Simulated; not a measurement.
# Sr2Zn4, a composed functional: a self-consistent calculation at fixed positions

Program: an electronic-structure code (development build), plane waves with its own PAW datasets. The cell is a slab in vacuum. It was generated, and needn't be a real material.

## Input

Lengths are in Å, energies in eV and positions fractional. Keys for the starting density, mixing and convergence are left out.

```yaml
crystal:
  lattice:
    - [4.961389, 0.0, 0.0]
    - [-2.503073, -5.659199, 0.0]
    - [0.0, 0.0, 20.2826079]
  atoms:
    - { symbol: Sr, position: [0.176321, 0.285867, 0.43761763] }
    - { symbol: Sr, position: [0.325672, 0.711731, 0.58092174] }
    - { symbol: Zn, position: [0.604053, 0.252959, 0.51803618] }
    - { symbol: Zn, position: [0.430342, 0.85787, 0.41907826] }
    - { symbol: Zn, position: [0.884208, 0.758122, 0.47112297] }
    - { symbol: Zn, position: [0.062761, 0.104034, 0.57734074] }
kpoints:
  mp_grid: { grid: [4, 3, 1], shift: [0.5, 0.5, 0.0] }
magnetization:
  spin_polarized: false
scf:
  occupations: { method: fermi_dirac }
  lower_state_search: "off"
hamiltonian:
  pseudopotentials: { kind: paw }
  xc:
    exchange: { pbe: { weight: 1.0, kappa: 0.897, mu: 0.135 } }
    correlation: pbe
efield:
  axis: 3
  dipole_correction: true
  amplitude: 0.173
basis:
  ecutwfc: 420
```

## Result

- Free energy: -20109.2381 eV per cell, -3351.5397 eV per atom (its zero depends on the PAW datasets)
- Energy extrapolated to zero smearing: -20109.1456 eV per cell
- Valence electrons: 68
- k-points at the start of the run: 6
- Spin: not polarised

Electrons near each atom are the smooth valence density's integral over a sphere (radii in Å: Sr 1.40, Zn 1.40). The spheres may overlap, only waves up to 11 Å⁻¹ are summed, and the values aren't ionic charges.

| Atom | Electrons |
|---|---|
| Sr 1 | 8.09 |
| Sr 2 | 7.97 |
| Zn 3 | 11.10 |
| Zn 4 | 11.01 |
| Zn 5 | 11.06 |
| Zn 6 | 11.05 |

Long-wave Fourier components of the smooth valence density, as its integral over the cell times exp(-iG·r), in electrons:

| h k l | d, Å | Re | Im |
|---|---|---|---|
| 0 0 1 | 20.283 | -62.0 | -0.07 |
| 0 0 2 | 10.141 | 46.1 | 0.51 |
| 0 0 3 | 6.761 | -25.4 | -1.44 |
| 0 1 0 | 5.659 | 12.1 | 1.72 |
| 0 1 1 | 5.451 | -6.46 | -0.58 |
| 0 1 -1 | 5.451 | -14.6 | -1.33 |
| 0 0 4 | 5.071 | 5.74 | 2.66 |
| 0 1 2 | 4.942 | -1.31 | -1.75 |
| 0 1 -2 | 4.942 | 13.9 | -0.26 |
| 1 -1 0 | 4.551 | 1.98 | 0.17 |
| 1 0 0 | 4.537 | -0.34 | -7.06 |
| 1 -1 1 | 4.440 | -2.05 | 4.11 |
| 1 -1 -1 | 4.440 | -2.20 | -1.34 |
| 1 0 1 | 4.428 | 1.01 | 8.92 |

This state isn't known to be the ground state.
